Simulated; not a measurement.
# AuF5Cu, PBEsol: a self-consistent calculation at fixed positions

Program: an electronic-structure code (development build), plane waves with its own PAW datasets. The cell is strained, with displaced atoms. It was generated, and needn't be a real material.

## Input

Lengths are in Å, energies in eV and positions fractional. Keys for the starting density, mixing and convergence are left out.

```yaml
crystal:
  lattice:
    - [5.633401, -0.04007, -0.059815]
    - [-0.003322, 4.918528, 0.017439]
    - [-0.604756, -1.087209, 3.503899]
  atoms:
    - { symbol: Au, position: [0.00664, 0.005747, 0.999418] }
    - { symbol: F, position: [0.135553, 0.259997, 0.798931] }
    - { symbol: F, position: [0.863567, 0.728712, 0.187757] }
    - { symbol: F, position: [0.498475, 0.492313, 0.497123] }
    - { symbol: F, position: [0.683998, 0.141672, 0.88422] }
    - { symbol: F, position: [0.308884, 0.850795, 0.1089] }
    - { symbol: Cu, position: [0.497885, 0.498424, 0.986076] }
kpoints:
  mp_grid: { grid: [3, 4, 5], shift: [0.5, 0.0, 0.0] }
magnetization:
  spin_polarized: false
scf:
  occupations: { method: fermi_dirac }
  lower_state_search: "off"
hamiltonian:
  pseudopotentials: { kind: paw }
  xc: pbesol
basis:
  ecutwfc: 420
```

## Result

- Free energy: -23592.3806 eV per cell, -3370.3401 eV per atom (its zero depends on the PAW datasets)
- Energy extrapolated to zero smearing: -23592.3382 eV per cell
- Valence electrons: 73
- k-points at the start of the run: 31
- Spin: not polarised

Electrons near each atom are the smooth valence density's integral over a sphere (radii in Å: Au 1.40, F 0.96, Cu 1.40). The spheres may overlap, only waves up to 11 Å⁻¹ are summed, and the values aren't ionic charges.

| Atom | Electrons |
|---|---|
| Au 1 | 18.46 |
| F 2 | 6.75 |
| F 3 | 6.68 |
| F 4 | 6.71 |
| F 5 | 6.68 |
| F 6 | 6.71 |
| Cu 7 | 18.86 |

Long-wave Fourier components of the smooth valence density, as its integral over the cell times exp(-iG·r), in electrons:

| h k l | d, Å | Re | Im |
|---|---|---|---|
| 1 0 0 | 5.541 | -4.13 | -1.02 |
| 0 1 0 | 4.700 | -1.37 | -0.86 |
| 1 -1 0 | 3.696 | 31.5 | -0.51 |
| 0 0 1 | 3.501 | 35.0 | 1.62 |
| 1 1 0 | 3.482 | 30.1 | -0.39 |
| 0 1 -1 | 3.314 | -8.31 | 0.92 |
| 1 0 -1 | 3.235 | 1.10 | 0.73 |
| 1 1 -1 | 3.020 | 21.7 | -1.82 |
| 2 0 0 | 2.771 | 21.1 | -0.77 |
| 1 0 1 | 2.744 | 2.42 | -1.63 |
| 1 -1 1 | 2.696 | 5.23 | 1.11 |
| 0 1 1 | 2.479 | 19.0 | -0.18 |
| 2 -1 0 | 2.453 | 2.47 | -0.80 |
| 1 -1 -1 | 2.412 | 20.5 | -1.43 |

This state isn't known to be the ground state.
